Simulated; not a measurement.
# Cd2Br4N4, PBE: a self-consistent calculation at fixed positions

Program: an electronic-structure code (development build), plane waves with its own PAW datasets. The cell is a crystal's, with a point defect. It was generated, and needn't be a real material.

## Input

Lengths are in Å, energies in eV and positions fractional. Keys for the starting density, mixing and convergence are left out.

```yaml
crystal:
  lattice:
    - [4.23901, 4.074538, 0.009185]
    - [4.157671, -3.9932, -0.044779]
    - [0.034387, -0.052133, -8.139493]
  atoms:
    - { symbol: Cd, position: [0.948341, 0.01187, 0.989879] }
    - { symbol: Cd, position: [0.03702, 0.986368, 0.52616] }
    - { symbol: Br, position: [0.267265, 0.762176, 0.987194] }
    - { symbol: "N", position: [0.256496, 0.763329, 0.505013] }
    - { symbol: "N", position: [0.723735, 0.212883, 0.98338] }
    - { symbol: "N", position: [0.782734, 0.256899, 0.488231] }
    - { symbol: Br, position: [0.175804, 0.239992, 0.297281] }
    - { symbol: Br, position: [0.261957, 0.230829, 0.74792] }
    - { symbol: "N", position: [0.750561, 0.748603, 0.223264] }
    - { symbol: Br, position: [0.787442, 0.770996, 0.755981] }
kpoints:
  mp_grid: { grid: [3, 3, 3], shift: [0.0, 0.0, 0.5] }
magnetization:
  spin_polarized: false
scf:
  occupations: { method: fermi_dirac }
  lower_state_search: "off"
hamiltonian:
  pseudopotentials: { kind: paw }
  xc: pbe
basis:
  ecutwfc: 420
```

## Result

- Free energy: -29152.9150 eV per cell, -2915.2915 eV per atom (its zero depends on the PAW datasets)
- Energy extrapolated to zero smearing: -29152.5461 eV per cell
- Valence electrons: 88
- k-points at the start of the run: 14
- Spin: not polarised

Electrons near each atom are the smooth valence density's integral over a sphere (radii in Å: Cd 1.40, Br 1.40, N 1.02). The spheres may overlap, only waves up to 11 Å⁻¹ are summed, and the values aren't ionic charges.

| Atom | Electrons |
|---|---|
| Cd 1 | 19.46 |
| Cd 2 | 19.31 |
| Br 3 | 6.07 |
| N 4 | 4.46 |
| N 5 | 4.59 |
| N 6 | 4.19 |
| Br 7 | 5.89 |
| Br 8 | 5.91 |
| N 9 | 4.05 |
| Br 10 | 5.97 |

Long-wave Fourier components of the smooth valence density, as its integral over the cell times exp(-iG·r), in electrons:

| h k l | d, Å | Re | Im |
|---|---|---|---|
| 0 0 1 | 8.139 | 0.77 | 6.84 |
| 1 0 0 | 5.875 | 36.4 | -0.22 |
| 0 1 0 | 5.760 | 38.1 | 0.32 |
| 1 0 -1 | 4.772 | -3.51 | 8.51 |
| 1 0 1 | 4.755 | -1.81 | 12.9 |
| 0 1 1 | 4.736 | 0.35 | 5.32 |
| 0 1 -1 | 4.668 | 2.34 | -4.47 |
| 1 1 0 | 4.198 | 30.8 | -0.01 |
| 0 0 2 | 4.069 | 30.6 | 0.09 |
| 1 -1 0 | 4.033 | 29.2 | 2.35 |
| 1 1 1 | 3.744 | -3.11 | 11.9 |
| 1 1 -1 | 3.717 | 3.20 | 5.54 |
| 1 -1 -1 | 3.633 | -3.63 | 6.54 |
| 1 -1 1 | 3.595 | 2.09 | 12.8 |

This state isn't known to be the ground state.
